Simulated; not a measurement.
# SbBO4, a composed functional: a self-consistent calculation at fixed positions

Program: an electronic-structure code (development build), plane waves with its own PAW datasets. The cell is a known structure type with other elements put in, at an estimated volume, with no exact symmetry. It was generated, and needn't be a real material.

## Input

Lengths are in Å, energies in eV and positions fractional. Keys for the starting density, mixing and convergence are left out.

```yaml
crystal:
  lattice:
    - [0.01036827, 4.57422269, -0.11649122]
    - [4.62956189, 0.01036827, -0.02136375]
    - [2.33624956, 2.38108828, -3.65999979]
  atoms:
    - { symbol: Sb, position: [0.997992, 0.997033, 0.996149] }
    - { symbol: B, position: [0.745776, 0.249668, 0.491188] }
    - { symbol: O, position: [0.40631, 0.297854, 0.70517] }
    - { symbol: O, position: [0.709313, 0.129285, 0.271458] }
    - { symbol: O, position: [0.888658, 0.982614, 0.705942] }
    - { symbol: O, position: [0.015036, 0.600404, 0.282574] }
kpoints:
  mp_grid: { grid: [5, 5, 5], shift: [0.0, 0.0, 0.0] }
magnetization:
  spin_polarized: false
scf:
  occupations: { method: tetrahedron }
  lower_state_search: "off"
hamiltonian:
  pseudopotentials: { kind: paw }
  xc: { exchange: { rpw86: 0.84, rpbe: 0.16 }, correlation: pbe }
basis:
  ecutwfc: 420
```

## Result

- Free energy: -8973.6017 eV per cell, -1495.6003 eV per atom (its zero depends on the PAW datasets)
- Valence electrons: 42
- k-points at the start of the run: 63
- Spin: not polarised

Electrons near each atom are the smooth valence density's integral over a sphere (radii in Å: Sb 1.40, B 1.15, O 0.95). The spheres may overlap, only waves up to 11 Å⁻¹ are summed, and the values aren't ionic charges.

| Atom | Electrons |
|---|---|
| Sb 1 | 15.51 |
| B 2 | 4.36 |
| O 3 | 6.03 |
| O 4 | 5.99 |
| O 5 | 5.89 |
| O 6 | 5.95 |

Long-wave Fourier components of the smooth valence density, as its integral over the cell times exp(-iG·r), in electrons:

| h k l | d, Å | Re | Im |
|---|---|---|---|
| 1 0 1 | 3.945 | 13.7 | -5.91 |
| 0 1 1 | 3.906 | 13.0 | 7.10 |
| 0 1 0 | 3.874 | 13.2 | -6.36 |
| 1 0 0 | 3.770 | 13.4 | 6.48 |
| 0 0 1 | 3.587 | 3.99 | -0.07 |
| 1 1 1 | 3.259 | 7.31 | -0.14 |
| 1 -1 0 | 3.245 | 7.42 | -0.60 |
| 1 1 2 | 2.464 | 9.05 | -12.0 |
| 1 -1 1 | 2.443 | 7.71 | 13.2 |
| 1 -1 -1 | 2.372 | 7.08 | -12.3 |
| 1 1 0 | 2.363 | 8.50 | 12.3 |
| 0 2 1 | 2.315 | -2.43 | 0.50 |
| 2 0 1 | 2.285 | -2.28 | 0.48 |
| 1 0 2 | 2.164 | 3.70 | -1.03 |

This state isn't known to be the ground state.
